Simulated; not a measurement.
# GaO2, a composed functional: a self-consistent calculation at fixed positions

Program: an electronic-structure code (development build), plane waves with its own PAW datasets. The system is an isolated atom, molecule or cluster in a periodic box.

## Input

Lengths are in Å, energies in eV and positions fractional. Keys for the starting density, mixing and convergence are left out.

```yaml
crystal:
  lattice:
    - [8.51937, 0.0, 0.0]
    - [0.0, 9.525299, 0.0]
    - [0.0, 0.0, 7.305623]
  atoms:
    - { symbol: Ga, position: [0.585922537, 0.446626122, 0.517128198] }
    - { symbol: O, position: [0.566199659, 0.629651602, 0.482871802] }
    - { symbol: O, position: [0.414077463, 0.370348398, 0.487911853] }
kpoints:
  mp_grid: { grid: [1, 1, 1], shift: [0.0, 0.0, 0.0] }
magnetization:
  spin_polarized: false
scf:
  occupations: { method: fermi_dirac }
  lower_state_search: "off"
hamiltonian:
  pseudopotentials: { kind: paw }
  xc: { exchange: b88, correlation: pbe }
basis:
  ecutwfc: 420
```

## Result

- Free energy: -4923.4990 eV per cell, -1641.1663 eV per atom (its zero depends on the PAW datasets)
- Energy extrapolated to zero smearing: -4923.3955 eV per cell
- Valence electrons: 25
- k-points at the start of the run: 1
- Spin: not polarised

Electrons near each atom are the smooth valence density's integral over a sphere (radii in Å: Ga 1.40, O 0.95). The spheres may overlap, only waves up to 11 Å⁻¹ are summed, and the values aren't ionic charges.

| Atom | Electrons |
|---|---|
| Ga 1 | 13.07 |
| O 2 | 5.40 |
| O 3 | 5.52 |

Long-wave Fourier components of the smooth valence density, as its integral over the cell times exp(-iG·r), in electrons:

| h k l | d, Å | Re | Im |
|---|---|---|---|
| 0 1 0 | 9.525 | -19.5 | -3.86 |
| 1 0 0 | 8.519 | -20.8 | 5.28 |
| 0 0 1 | 7.306 | -23.3 | 0.13 |
| 1 1 0 | 6.350 | 14.2 | -2.01 |
| 1 -1 0 | 6.350 | 18.3 | -7.97 |
| 0 1 1 | 5.797 | 18.8 | 3.26 |
| 0 1 -1 | 5.797 | 17.8 | 4.04 |
| 1 0 1 | 5.546 | 18.9 | -5.05 |
| 1 0 -1 | 5.546 | 20.0 | -4.89 |
| 1 1 1 | 4.793 | -13.3 | 2.71 |
| 1 1 -1 | 4.793 | -13.4 | 1.07 |
| 1 -1 1 | 4.793 | -16.2 | 7.32 |
| 1 -1 -1 | 4.793 | -18.1 | 7.74 |
| 0 2 0 | 4.763 | 7.65 | 6.54 |

This state isn't known to be the ground state.
